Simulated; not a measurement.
# W4Se2CaF6Ti, PBE: a self-consistent calculation at fixed positions

Program: an electronic-structure code (development build), plane waves with its own PAW datasets. The cell is a stack of two films. It was generated, and needn't be a real material.

## Input

Lengths are in Å, energies in eV and positions fractional. Keys for the starting density, mixing and convergence are left out.

```yaml
crystal:
  lattice:
    - [5.317633, -0.01054, -0.004168]
    - [2.667943, -4.557391, 0.00309]
    - [-0.009853, -0.014123, 12.465146]
  atoms:
    - { symbol: W, position: [0.714556, 0.073742, 0.200769] }
    - { symbol: W, position: [0.092351, 0.36219, 0.458255] }
    - { symbol: W, position: [0.058515, 0.382985, 0.072652] }
    - { symbol: W, position: [0.433878, 0.719605, 0.324017] }
    - { symbol: Se, position: [0.382615, 0.722075, 0.134712] }
    - { symbol: Se, position: [0.732694, 0.054352, 0.392376] }
    - { symbol: Ca, position: [0.398934, 0.983179, 0.603076] }
    - { symbol: F, position: [0.901813, 0.948392, 0.936413] }
    - { symbol: F, position: [0.241877, 0.781216, 0.69741] }
    - { symbol: F, position: [0.415759, 0.442844, 0.927846] }
    - { symbol: F, position: [0.272146, 0.322673, 0.727927] }
    - { symbol: F, position: [0.810312, 0.832519, 0.730307] }
    - { symbol: F, position: [0.923862, 0.496091, 0.938591] }
    - { symbol: Ti, position: [0.097862, 0.63501, 0.830735] }
kpoints:
  mp_grid: { grid: [4, 4, 2], shift: [0.5, 0.5, 0.5] }
magnetization:
  spin_polarized: false
scf:
  occupations: { method: fermi_dirac }
  lower_state_search: "off"
hamiltonian:
  pseudopotentials: { kind: paw }
  xc: pbe
basis:
  ecutwfc: 420
```

## Result

- Free energy: -61634.4529 eV per cell, -4402.4609 eV per atom (its zero depends on the PAW datasets)
- Energy extrapolated to zero smearing: -61634.1629 eV per cell
- Valence electrons: 152
- k-points at the start of the run: 16
- Spin: not polarised

Electrons near each atom are the smooth valence density's integral over a sphere (radii in Å: W 1.40, Se 1.40, Ca 1.40, F 0.96, Ti 1.40). The spheres may overlap, only waves up to 11 Å⁻¹ are summed, and the values aren't ionic charges.

| Atom | Electrons |
|---|---|
| W 1 | 11.96 |
| W 2 | 11.97 |
| W 3 | 12.27 |
| W 4 | 11.98 |
| Se 5 | 14.95 |
| Se 6 | 14.98 |
| Ca 7 | 8.77 |
| F 8 | 6.66 |
| F 9 | 6.73 |
| F 10 | 6.68 |
| F 11 | 6.72 |
| F 12 | 6.72 |
| F 13 | 6.84 |
| Ti 14 | 11.78 |

Long-wave Fourier components of the smooth valence density, as its integral over the cell times exp(-iG·r), in electrons:

| h k l | d, Å | Re | Im |
|---|---|---|---|
| 0 0 1 | 12.465 | 8.22 | -11.1 |
| 0 0 2 | 6.233 | -5.83 | 6.71 |
| 1 1 0 | 4.600 | -4.57 | 18.5 |
| 1 0 0 | 4.584 | 3.66 | -12.3 |
| 0 1 0 | 4.552 | 0.07 | 12.6 |
| 1 1 -1 | 4.316 | 22.4 | 21.0 |
| 1 1 1 | 4.315 | -5.15 | -11.5 |
| 1 0 -1 | 4.306 | -5.42 | -20.9 |
| 1 0 1 | 4.299 | 27.4 | 15.6 |
| 0 1 1 | 4.279 | -27.3 | -1.54 |
| 0 1 -1 | 4.273 | -16.9 | 17.6 |
| 0 0 3 | 4.155 | 1.82 | -18.9 |
| 1 1 -2 | 3.701 | 10.5 | -14.4 |
| 1 1 2 | 3.701 | -37.9 | -9.01 |

This state isn't known to be the ground state.
